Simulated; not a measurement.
# O6Ir2Ca2, r2SCAN: a self-consistent calculation at fixed positions

Program: an electronic-structure code (development build), plane waves with its own PAW datasets. The cell matches entry 1538530 of the Crystallography Open Database, at 1.002 times its volume per atom.

## Input

Lengths are in Å, energies in eV and positions fractional. Keys for the starting density, mixing and convergence are left out.

```yaml
crystal:
  lattice:
    - [1.57376745, 4.9314716, 0.0]
    - [1.57376745, -4.9314716, 0.0]
    - [0.0, 0.0, -7.29887821]
  atoms:
    - { symbol: O, position: [0.6296, 0.3704, 0.9447] }
    - { symbol: O, position: [0.3704, 0.6296, 0.4447] }
    - { symbol: O, position: [0.3704, 0.6296, 0.0553] }
    - { symbol: O, position: [0.6296, 0.3704, 0.5553] }
    - { symbol: O, position: [0.9331, 0.0669, 0.75] }
    - { symbol: O, position: [0.0669, 0.9331, 0.25] }
    - { symbol: Ir, position: [0.0, 0.0, 0.0] }
    - { symbol: Ir, position: [0.0, 0.0, 0.5] }
    - { symbol: Ca, position: [0.2498, 0.7502, 0.75] }
    - { symbol: Ca, position: [0.7502, 0.2498, 0.25] }
kpoints:
  mp_grid: { grid: [6, 6, 3], shift: [0.5, 0.5, 0.0] }
magnetization:
  spin_polarized: false
scf:
  occupations: { method: gaussian, width: 0.1148 }
  lower_state_search: "off"
hamiltonian:
  pseudopotentials: { kind: paw }
  xc: r2scan
basis:
  ecutwfc: 500
```

## Result

- Free energy: -30955.4313 eV per cell, -3095.5431 eV per atom (its zero depends on the PAW datasets)
- Energy extrapolated to zero smearing: -30955.4050 eV per cell
- Valence electrons: 90
- k-points at the start of the run: 24
- Spin: not polarised

Electrons near each atom are the smooth valence density's integral over a sphere (radii in Å: O 0.95, Ir 1.40, Ca 1.40). The spheres may overlap, only waves up to 11 Å⁻¹ are summed, and the values aren't ionic charges.

| Atom | Electrons |
|---|---|
| O 1 | 5.72 |
| O 2 | 5.72 |
| O 3 | 5.72 |
| O 4 | 5.72 |
| O 5 | 5.81 |
| O 6 | 5.81 |
| Ir 7 | 16.44 |
| Ir 8 | 16.44 |
| Ca 9 | 8.58 |
| Ca 10 | 8.58 |

Long-wave Fourier components of the smooth valence density, as its integral over the cell times exp(-iG·r), in electrons:

| h k l | d, Å | Re | Im |
|---|---|---|---|
| 1 -1 0 | 4.931 | 17.6 | 0.00 |
| 1 -1 1 | 4.086 | -0.56 | 0.00 |
| 1 -1 -1 | 4.086 | 0.56 | 0.00 |
| 0 0 2 | 3.649 | 15.3 | 0.00 |
| 0 1 0 | 2.998 | 15.4 | 0.00 |
| 1 0 0 | 2.998 | 15.4 | 0.00 |
| 1 -1 2 | 2.933 | 23.4 | 0.00 |
| 1 -1 -2 | 2.933 | 23.4 | 0.00 |
| 0 1 1 | 2.774 | -2.81 | 0.00 |
| 0 1 -1 | 2.774 | 2.81 | 0.00 |
| 1 0 1 | 2.774 | 2.81 | 0.00 |
| 1 0 -1 | 2.774 | -2.81 | 0.00 |
| 2 -2 0 | 2.466 | 8.77 | 0.00 |
| 2 -2 1 | 2.336 | -7.75 | 0.00 |

This state isn't known to be the ground state.
